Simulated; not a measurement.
# Ag3Ca3P3, a composed functional: a self-consistent calculation at fixed positions

Program: an electronic-structure code (development build), plane waves with its own PAW datasets. The cell is a known structure type with other elements put in, then strained and with its atoms displaced. It was generated, and needn't be a real material. It carries a charge of +2 e.

## Input

Lengths are in Å, energies in eV and positions fractional. Keys for the starting density, mixing and convergence are left out.

```yaml
crystal:
  lattice:
    - [7.236751, -0.037444, 0.04483]
    - [-3.650803, 6.224047, 0.038367]
    - [0.026572, 0.041601, 4.20398]
  atoms:
    - { symbol: Ag, position: [0.261897, 0.001614, 0.020185] }
    - { symbol: Ag, position: [0.741948, 0.745343, 0.984406] }
    - { symbol: Ag, position: [0.002306, 0.25196, 0.007559] }
    - { symbol: Ca, position: [0.58739, 0.991405, 0.493337] }
    - { symbol: Ca, position: [0.405037, 0.409687, 0.508926] }
    - { symbol: Ca, position: [0.004721, 0.578252, 0.50775] }
    - { symbol: P, position: [0.349071, 0.674716, 0.00549] }
    - { symbol: P, position: [0.669304, 0.333007, 0.991979] }
    - { symbol: P, position: [0.996334, 0.00549, 0.508688] }
kpoints:
  mp_grid: { grid: [3, 3, 4], shift: [0.0, 0.5, 0.0] }
magnetization:
  spin_polarized: false
scf:
  occupations: { method: gaussian, width: 0.0124 }
  lower_state_search: "off"
hamiltonian:
  pseudopotentials: { kind: paw }
  xc: { exchange: slater, correlation: vwn5 }
total_charge: 2
basis:
  ecutwfc: 420
```

## Result

- Free energy: -29898.4811 eV per cell, -3322.0535 eV per atom (its zero depends on the PAW datasets)
- Energy extrapolated to zero smearing: -29898.4808 eV per cell
- Valence electrons: 100
- k-points at the start of the run: 19
- Spin: not polarised

Electrons near each atom are the smooth valence density's integral over a sphere (radii in Å: Ag 1.40, Ca 1.40, P 1.39). The spheres may overlap, only waves up to 11 Å⁻¹ are summed, and the values aren't ionic charges.

| Atom | Electrons |
|---|---|
| Ag 1 | 17.91 |
| Ag 2 | 17.95 |
| Ag 3 | 17.94 |
| Ca 4 | 8.40 |
| Ca 5 | 8.38 |
| Ca 6 | 8.36 |
| P 7 | 4.28 |
| P 8 | 4.22 |
| P 9 | 4.16 |

Long-wave Fourier components of the smooth valence density, as the integral over the cell of the density times exp(-iG·r), in electrons:

| h k l | d, Å | Re | Im |
|---|---|---|---|
| 1 -1 0 | 6.280 | 10.0 | 2.04 |
| 1 0 0 | 6.222 | 8.88 | -0.46 |
| 0 1 0 | 6.204 | 10.4 | -0.33 |
| 0 0 1 | 4.203 | 27.2 | -0.50 |
| 2 -1 0 | 3.618 | -15.8 | 17.6 |
| 1 -2 0 | 3.607 | -14.4 | -15.7 |
| 1 1 0 | 3.575 | -16.9 | -17.6 |
| 1 0 1 | 3.517 | 8.64 | 0.14 |
| 0 1 1 | 3.512 | 11.4 | -2.51 |
| 1 -1 1 | 3.494 | 12.2 | 1.30 |
| 1 -1 -1 | 3.491 | 13.5 | -2.46 |
| 1 0 -1 | 3.450 | 14.5 | 0.60 |
| 0 1 -1 | 3.448 | 14.9 | 2.53 |
| 2 -2 0 | 3.140 | -1.76 | 2.18 |

This state isn't known to be the ground state.
